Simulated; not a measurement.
# S8Hg2P2, r2SCAN: a self-consistent calculation at fixed positions

Program: an electronic-structure code (development build), plane waves with its own PAW datasets. The cell is a known structure type with other elements put in, then strained and with its atoms displaced. It was generated, and needn't be a real material.

## Input

Lengths are in Å, energies in eV and positions fractional. Keys for the starting density, mixing and convergence are left out.

```yaml
crystal:
  lattice:
    - [6.039818, -0.040796, 0.07178]
    - [1.278934, 7.187491, 0.127544]
    - [0.43258, 1.827708, 8.149201]
  atoms:
    - { symbol: S, position: [0.417272, 0.248276, 0.368755] }
    - { symbol: S, position: [0.588348, 0.74488, 0.631804] }
    - { symbol: S, position: [0.053665, 0.013968, 0.713146] }
    - { symbol: S, position: [0.94675, 0.953433, 0.300431] }
    - { symbol: S, position: [0.157252, 0.514434, 0.677287] }
    - { symbol: S, position: [0.83685, 0.452078, 0.327421] }
    - { symbol: Hg, position: [0.011607, 0.990446, 0.99963] }
    - { symbol: Hg, position: [0.493551, 0.494436, 0.506652] }
    - { symbol: S, position: [0.711014, 0.291467, 0.987124] }
    - { symbol: S, position: [0.277876, 0.722251, 0.010656] }
    - { symbol: P, position: [0.74549, 0.243899, 0.246212] }
    - { symbol: P, position: [0.27797, 0.737862, 0.756198] }
kpoints:
  mp_grid: { grid: [3, 3, 3], shift: [0.5, 0.5, 0.5] }
magnetization:
  spin_polarized: false
scf:
  occupations: { method: fermi_dirac }
  lower_state_search: "off"
hamiltonian:
  pseudopotentials: { kind: paw }
  xc: r2scan
basis:
  ecutwfc: 500
```

## Result

- Free energy: -36420.1793 eV per cell, -3035.0149 eV per atom (its zero depends on the PAW datasets)
- Energy extrapolated to zero smearing: -36420.0665 eV per cell
- Valence electrons: 98
- k-points at the start of the run: 14
- Spin: not polarised

Electrons near each atom are the smooth valence density's integral over a sphere (radii in Å: S 1.32, Hg 1.40, P 1.39). The spheres may overlap, only waves up to 11 Å⁻¹ are summed, and the values aren't ionic charges.

| Atom | Electrons |
|---|---|
| S 1 | 5.28 |
| S 2 | 5.35 |
| S 3 | 5.33 |
| S 4 | 5.25 |
| S 5 | 5.33 |
| S 6 | 5.48 |
| Hg 7 | 18.77 |
| Hg 8 | 18.69 |
| S 9 | 5.28 |
| S 10 | 5.44 |
| P 11 | 5.21 |
| P 12 | 5.12 |

Long-wave Fourier components of the smooth valence density, as its integral over the cell times exp(-iG·r), in electrons:

| h k l | d, Å | Re | Im |
|---|---|---|---|
| 0 0 1 | 8.114 | -4.04 | 1.07 |
| 0 1 0 | 6.996 | -2.47 | 0.46 |
| 0 1 1 | 6.046 | 20.6 | 0.71 |
| 1 0 0 | 5.952 | 3.13 | -1.75 |
| 1 1 0 | 4.937 | 47.8 | 1.23 |
| 1 0 1 | 4.851 | 43.3 | -1.76 |
| 0 1 -1 | 4.774 | 44.0 | 2.92 |
| 1 0 -1 | 4.750 | 19.7 | -0.10 |
| 1 1 1 | 4.611 | 13.7 | -1.22 |
| 1 -1 0 | 4.215 | 24.6 | -2.33 |
| 0 0 2 | 4.057 | 20.9 | -0.32 |
| 1 -1 -1 | 3.949 | -0.50 | -3.67 |
| 0 1 2 | 3.933 | 5.18 | 2.12 |
| 1 1 -1 | 3.910 | 6.89 | -1.80 |

This state isn't known to be the ground state.
